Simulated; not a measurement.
# Hg4Se4Mn4Cl4, r2SCAN: a self-consistent calculation at fixed positions

Program: an electronic-structure code (development build), plane waves with its own PAW datasets. The cell is a known structure type with other elements put in, at an estimated volume. It was generated, and needn't be a real material.

## Input

Lengths are in Å, energies in eV and positions fractional. Keys for the starting density, mixing and convergence are left out.

```yaml
crystal:
  lattice:
    - [6.94482, 0.0, 0.0]
    - [0.0, 12.756871, 0.0]
    - [0.0, 0.0, 4.252857]
  atoms:
    - { symbol: Hg, position: [0.10824, 0.2606, 0.0] }
    - { symbol: Hg, position: [0.89176, 0.7394, 0.0] }
    - { symbol: Hg, position: [0.60824, 0.2394, 0.0] }
    - { symbol: Hg, position: [0.39176, 0.7606, 0.0] }
    - { symbol: Se, position: [0.3394, 0.1118, 0.0] }
    - { symbol: Se, position: [0.6606, 0.8882, 0.0] }
    - { symbol: Se, position: [0.8394, 0.3882, 0.0] }
    - { symbol: Se, position: [0.1606, 0.6118, 0.0] }
    - { symbol: Mn, position: [0.2445, 0.0461, 0.5], spin: 4.5 }
    - { symbol: Mn, position: [0.7555, 0.9539, 0.5], spin: -4.5 }
    - { symbol: Mn, position: [0.7445, 0.4539, 0.5], spin: 4.5 }
    - { symbol: Mn, position: [0.2555, 0.5461, 0.5], spin: -4.5 }
    - { symbol: Cl, position: [0.3545, 0.3767, 0.5] }
    - { symbol: Cl, position: [0.6455, 0.6233, 0.5] }
    - { symbol: Cl, position: [0.8545, 0.1233, 0.5] }
    - { symbol: Cl, position: [0.1455, 0.8767, 0.5] }
kpoints:
  mp_grid: { grid: [3, 2, 4], shift: [0.5, 0.0, 0.0] }
magnetization:
  spin_polarized: true
scf:
  occupations: { method: fermi_dirac }
hamiltonian:
  pseudopotentials: { kind: paw }
  xc: r2scan
basis:
  ecutwfc: 500
```

## Result

- Free energy: -97180.7432 eV per cell, -6073.7964 eV per atom (its zero depends on the PAW datasets)
- Energy extrapolated to zero smearing: -97180.6695 eV per cell
- Valence electrons: 232
- k-points at the start of the run: 12
- Spin: collinear

Electrons near each atom are the smooth valence density's integral over a sphere (radii in Å: Hg 1.40, Se 1.40, Mn 1.40, Cl 1.28). The spheres may overlap, only waves up to 11 Å⁻¹ are summed, and the values aren't ionic charges. The spin moments are the program's own, from other spheres that don't overlap.

| Atom | Electrons | Spin moment, μB |
|---|---|---|
| Hg 1 | 18.70 | -0.08 |
| Hg 2 | 18.70 | 0.08 |
| Hg 3 | 18.70 | -0.08 |
| Hg 4 | 18.70 | 0.08 |
| Se 5 | 15.38 | -0.08 |
| Se 6 | 15.38 | 0.08 |
| Se 7 | 15.38 | -0.08 |
| Se 8 | 15.38 | 0.08 |
| Mn 9 | 14.21 | 3.89 |
| Mn 10 | 14.21 | -3.89 |
| Mn 11 | 14.21 | 3.89 |
| Mn 12 | 14.21 | -3.89 |
| Cl 13 | 6.27 | -0.03 |
| Cl 14 | 6.27 | 0.03 |
| Cl 15 | 6.27 | -0.03 |
| Cl 16 | 6.27 | 0.03 |

Long-wave Fourier components of the smooth valence density, as its integral over the cell times exp(-iG·r), in electrons:

| h k l | d, Å | Re | Im |
|---|---|---|---|
| 0 2 0 | 6.378 | -15.0 | 0.00 |
| 1 1 0 | 6.099 | -14.9 | 0.00 |
| 1 -1 0 | 6.099 | -14.9 | 0.00 |
| 1 2 0 | 4.698 | -50.1 | 0.00 |
| 1 -2 0 | 4.698 | 50.1 | 0.00 |
| 0 0 1 | 4.253 | 46.1 | 0.00 |
| 1 3 0 | 3.627 | 15.7 | 0.00 |
| 1 -3 0 | 3.627 | 15.7 | 0.00 |
| 0 2 1 | 3.538 | -85.9 | 0.00 |
| 0 2 -1 | 3.538 | -85.9 | 0.00 |
| 1 1 1 | 3.489 | -31.0 | 0.00 |
| 1 1 -1 | 3.489 | -31.0 | 0.00 |
| 1 -1 1 | 3.489 | -31.0 | 0.00 |
| 1 -1 -1 | 3.489 | -31.0 | 0.00 |

This state isn't known to be the ground state.
